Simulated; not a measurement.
# Li, r2SCAN: a self-consistent calculation at fixed positions

Program: an electronic-structure code (development build), plane waves with its own PAW datasets. The system is an isolated atom, molecule or cluster in a periodic box.

## Input

Lengths are in Å, energies in eV and positions fractional. Keys for the starting density, mixing and convergence are left out.

```yaml
crystal:
  lattice:
    - [10.908701, 0.0, 0.0]
    - [0.0, 8.661146, 0.0]
    - [0.0, 0.0, 8.534314]
  atoms:
    - { symbol: Li, position: [0.024161, 0.292219, 0.614277] }
kpoints:
  mp_grid: { grid: [1, 1, 1], shift: [0.0, 0.0, 0.0] }
magnetization:
  spin_polarized: false
scf:
  occupations: { method: fermi_dirac }
  lower_state_search: "off"
hamiltonian:
  pseudopotentials: { kind: paw }
  xc: r2scan
basis:
  ecutwfc: 500
```

## Result

- Free energy: -203.3874 eV per cell, -203.3874 eV per atom (its zero depends on the PAW datasets)
- Energy extrapolated to zero smearing: -203.3180 eV per cell
- Valence electrons: 3
- k-points at the start of the run: 1
- Spin: not polarised

Electrons near each atom are the smooth valence density's integral over a sphere (radii in Å: Li 1.40). The spheres may overlap, only waves up to 11 Å⁻¹ are summed, and the values aren't ionic charges.

| Atom | Electrons |
|---|---|
| Li 1 | 2.17 |

Long-wave Fourier components of the smooth valence density, as its integral over the cell times exp(-iG·r), in electrons:

| h k l | d, Å | Re | Im |
|---|---|---|---|
| 1 0 0 | 10.909 | 2.69 | -0.41 |
| 0 1 0 | 8.661 | -0.67 | -2.47 |
| 0 0 1 | 8.534 | -1.92 | 1.67 |
| 1 1 0 | 6.783 | -0.97 | -2.19 |
| 1 -1 0 | 6.783 | -0.27 | 2.38 |
| 1 0 1 | 6.722 | -1.54 | 1.82 |
| 1 0 -1 | 6.722 | -2.01 | -1.28 |
| 0 1 1 | 6.079 | 1.91 | 1.27 |
| 0 1 -1 | 6.079 | -1.00 | 2.06 |
| 2 0 0 | 5.454 | 2.14 | -0.67 |
| 1 1 1 | 5.310 | 1.98 | 0.92 |
| 1 1 -1 | 5.310 | -0.65 | 2.09 |
| 1 -1 1 | 5.310 | -1.24 | -1.80 |
| 1 -1 -1 | 5.310 | 1.62 | -1.47 |

This state isn't known to be the ground state.
